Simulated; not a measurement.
# CdBr2, a composed functional with spin-orbit coupling: a self-consistent calculation at fixed positions

Program: an electronic-structure code (development build), plane waves with its own PAW datasets. The cell is strained, with displaced atoms. It was generated, and needn't be a real material.

## Input

Lengths are in Å, energies in eV and positions fractional. Keys for the starting density, mixing and convergence are left out.

```yaml
crystal:
  lattice:
    - [1.925566, 3.477348, -0.104213]
    - [-1.924073, 3.476487, -0.152496]
    - [0.075573, -2.551453, 6.380889]
  atoms:
    - { symbol: Cd, position: [0.091949, 0.988648, 0.018108] }
    - { symbol: Br, position: [0.231736, 0.183034, 0.770052] }
    - { symbol: Br, position: [0.714459, 0.627484, 0.235064] }
kpoints:
  mp_grid: { grid: [3, 3, 2], shift: [0, 0, 0] }
magnetization:
  noncollinear: true
  spin_orbit: true
scf:
  occupations: { method: fermi_dirac }
hamiltonian:
  pseudopotentials: { kind: paw_fr }
  xc:
    exchange: hjs_pbesol
    correlation: pbesol
    exx: { coeff: 0.284, omega: 0.212 }
basis:
  ecutwfc: 420
```

## Result

The hybrid ran on the mesh above. Its free energy and density were then corrected to a 5×6×3 mesh, by adding the change that a PBEsol run showed between the two meshes.

- Free energy: -13715.8963 eV per cell, -4571.9654 eV per atom (its zero depends on the PAW datasets)
- Valence electrons: 34
- k-points at the start of the run: 10
- Spin: spinor wavefunctions, with every site's spin moment under 0.01 μB

Electrons near each atom are the smooth valence density's integral over a sphere (radii in Å: Cd 1.40, Br 1.40). The spheres may overlap, only waves up to 11 Å⁻¹ are summed, and the values aren't ionic charges.

| Atom | Electrons |
|---|---|
| Cd 1 | 18.96 |
| Br 2 | 6.18 |
| Br 3 | 6.32 |

Long-wave Fourier components of the smooth valence density, as its integral over the cell times exp(-iG·r), in electrons:

| h k l | d, Å | Re | Im |
|---|---|---|---|
| 0 0 1 | 6.281 | 19.0 | -2.01 |
| 1 1 -1 | 3.458 | 14.0 | -4.98 |
| 1 0 0 | 3.308 | 11.5 | -7.82 |
| 0 1 0 | 3.279 | 13.1 | 0.35 |
| 0 1 -1 | 3.227 | 8.45 | -1.19 |
| 1 0 -1 | 3.186 | 6.19 | -7.45 |
| 1 1 0 | 3.181 | 7.75 | -11.1 |
| 0 0 2 | 3.140 | 7.46 | -2.94 |
| 1 1 -2 | 2.898 | 16.4 | 0.20 |
| 1 0 1 | 2.722 | 14.2 | -7.34 |
| 0 1 1 | 2.666 | 15.9 | 1.78 |
| 0 1 -2 | 2.584 | 11.3 | 3.38 |
| 1 0 -2 | 2.529 | 10.4 | -4.24 |
| 1 1 1 | 2.463 | 8.45 | -7.66 |

This state isn't known to be the ground state.
